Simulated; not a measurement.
# K2Ga4O8, r2SCAN: a self-consistent calculation at fixed positions

Program: an electronic-structure code (development build), plane waves with its own PAW datasets. The cell is a known structure type with other elements put in, at an estimated volume. It was generated, and needn't be a real material.

## Input

Lengths are in Å, energies in eV and positions fractional. Keys for the starting density, mixing and convergence are left out.

```yaml
crystal:
  lattice:
    - [-8.862889, 0.0, 0.0]
    - [0.0, 0.0, 5.312704]
    - [0.0, 4.838018, 2.656352]
  atoms:
    - { symbol: K, position: [0.75, 0.9704, 0.0598] }
    - { symbol: K, position: [0.25, 0.0302, 0.9402] }
    - { symbol: Ga, position: [0.9459, 0.361, 0.3434] }
    - { symbol: Ga, position: [0.0541, 0.7044, 0.6566] }
    - { symbol: Ga, position: [0.5541, 0.361, 0.3434] }
    - { symbol: Ga, position: [0.4459, 0.7044, 0.6566] }
    - { symbol: O, position: [0.9436, 0.9969, 0.3816] }
    - { symbol: O, position: [0.0564, 0.3785, 0.6184] }
    - { symbol: O, position: [0.5564, 0.9969, 0.3816] }
    - { symbol: O, position: [0.4436, 0.3785, 0.6184] }
    - { symbol: O, position: [0.0, 0.6412, 0.0] }
    - { symbol: O, position: [0.5, 0.6412, 0.0] }
    - { symbol: O, position: [0.75, 0.4678, 0.3698] }
    - { symbol: O, position: [0.25, 0.8376, 0.6302] }
kpoints:
  mp_grid: { grid: [2, 4, 4], shift: [0.0, 0.0, 0.0] }
magnetization:
  spin_polarized: false
scf:
  occupations: { method: cold, width: 0.0372 }
  lower_state_search: "off"
hamiltonian:
  pseudopotentials: { kind: paw }
  xc: r2scan
basis:
  ecutwfc: 500
```

## Result

- Free energy: -22796.6531 eV per cell, -1628.3324 eV per atom (its zero depends on the PAW datasets)
- Energy extrapolated to zero smearing: -22796.6505 eV per cell
- Valence electrons: 118
- k-points at the start of the run: 14
- Spin: not polarised

Electrons near each atom are the smooth valence density's integral over a sphere (radii in Å: K 1.40, Ga 1.40, O 0.95). The spheres may overlap, only waves up to 11 Å⁻¹ are summed, and the values aren't ionic charges.

| Atom | Electrons |
|---|---|
| K 1 | 7.91 |
| K 2 | 7.91 |
| Ga 3 | 13.36 |
| Ga 4 | 13.36 |
| Ga 5 | 13.36 |
| Ga 6 | 13.36 |
| O 7 | 5.70 |
| O 8 | 5.70 |
| O 9 | 5.70 |
| O 10 | 5.70 |
| O 11 | 5.71 |
| O 12 | 5.71 |
| O 13 | 5.69 |
| O 14 | 5.69 |

Long-wave Fourier components of the smooth valence density, as its integral over the cell times exp(-iG·r), in electrons:

| h k l | d, Å | Re | Im |
|---|---|---|---|
| 0 0 1 | 4.838 | -23.8 | 0.00 |
| 0 1 0 | 4.657 | -12.7 | 8.80 |
| 0 1 1 | 4.657 | -12.7 | 8.80 |
| 2 0 0 | 4.431 | 35.9 | 0.00 |
| 1 0 1 | 4.247 | 29.1 | 0.00 |
| 1 0 -1 | 4.247 | -29.1 | 0.00 |
| 1 1 0 | 4.122 | 12.3 | -4.03 |
| 1 1 1 | 4.122 | -12.3 | 4.03 |
| 1 -1 0 | 4.122 | -12.3 | -4.03 |
| 1 -1 -1 | 4.122 | 12.3 | 4.03 |
| 2 0 1 | 3.268 | -20.7 | 0.00 |
| 2 0 -1 | 3.268 | -20.7 | 0.00 |
| 2 1 0 | 3.210 | -25.7 | 2.16 |
| 2 -1 0 | 3.210 | -25.7 | -2.16 |

This state isn't known to be the ground state.
